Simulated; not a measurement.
# Dy2Si4, PBE: a self-consistent calculation at fixed positions

Program: an electronic-structure code (development build), plane waves with its own PAW datasets. The cell is a known structure type with other elements put in, at an estimated volume. It was generated, and needn't be a real material.

## Input

Lengths are in Å, energies in eV and positions fractional. Keys for the starting density, mixing and convergence are left out.

```yaml
crystal:
  lattice:
    - [0.0, 4.30507455, 0.0]
    - [4.30507455, 0.0, 0.0]
    - [2.15253678, 2.15253678, -6.72734625]
  atoms:
    - { symbol: Dy, position: [0.875, 0.125, 0.75], spin: 5.0 }
    - { symbol: Dy, position: [0.125, 0.875, 0.25], spin: -5.0 }
    - { symbol: Si, position: [0.54103, 0.29103, 0.41794], spin: 0.0 }
    - { symbol: Si, position: [0.29103, 0.54103, 0.91794], spin: 0.0 }
    - { symbol: Si, position: [0.45897, 0.70897, 0.58206], spin: 0.0 }
    - { symbol: Si, position: [0.70897, 0.45897, 0.08206], spin: 0.0 }
kpoints:
  mp_grid: { grid: [5, 5, 3], shift: [0.0, 0.0, 0.5] }
magnetization:
  spin_polarized: true
scf:
  occupations: { method: fermi_dirac }
hamiltonian:
  pseudopotentials: { kind: paw }
  xc: pbe
basis:
  ecutwfc: 420
```

## Result

- Free energy: -23757.3373 eV per cell, -3959.5562 eV per atom (its zero depends on the PAW datasets)
- Energy extrapolated to zero smearing: -23757.1961 eV per cell
- Valence electrons: 56
- k-points at the start of the run: 38 (the crystal's symmetry wasn't imposed)
- Spin: collinear
- Total spin moment of the cell: about 0.0 μB

Electrons near each atom are the smooth valence density's integral over a sphere (radii in Å: Dy 1.40, Si 1.40). The spheres may overlap, only waves up to 11 Å⁻¹ are summed, and the values aren't ionic charges. The spin moments are the program's own, from other spheres that don't overlap.

| Atom | Electrons | Spin moment, μB |
|---|---|---|
| Dy 1 | 17.79 | 4.58 |
| Dy 2 | 17.79 | -4.58 |
| Si 3 | 3.54 | 0.00 |
| Si 4 | 3.54 | 0.00 |
| Si 5 | 3.54 | 0.00 |
| Si 6 | 3.54 | 0.00 |

Long-wave Fourier components of the smooth valence density, as its integral over the cell times exp(-iG·r), in electrons:

| h k l | d, Å | Re | Im |
|---|---|---|---|
| 0 1 0 | 4.100 | 16.4 | 0.00 |
| 1 0 0 | 4.100 | 16.4 | 0.00 |
| 0 1 1 | 4.100 | 16.4 | 0.00 |
| 1 0 1 | 4.100 | -16.4 | 0.00 |
| 0 0 2 | 3.364 | -24.1 | 0.00 |
| 0 1 -1 | 3.106 | -18.2 | 0.00 |
| 1 0 -1 | 3.106 | 18.2 | 0.00 |
| 0 1 2 | 3.106 | -18.2 | 0.01 |
| 1 0 2 | 3.106 | -18.2 | 0.01 |
| 1 1 0 | 2.773 | 25.4 | 0.01 |
| 1 -1 1 | 2.773 | -25.4 | 0.01 |
| 1 -1 -1 | 2.773 | 25.4 | 0.01 |
| 1 1 2 | 2.773 | -25.4 | 0.01 |
| 0 1 -2 | 2.282 | -14.8 | 0.00 |

This state isn't known to be the ground state. An open f shell has many self-consistent states, and a run often ends in a higher one.
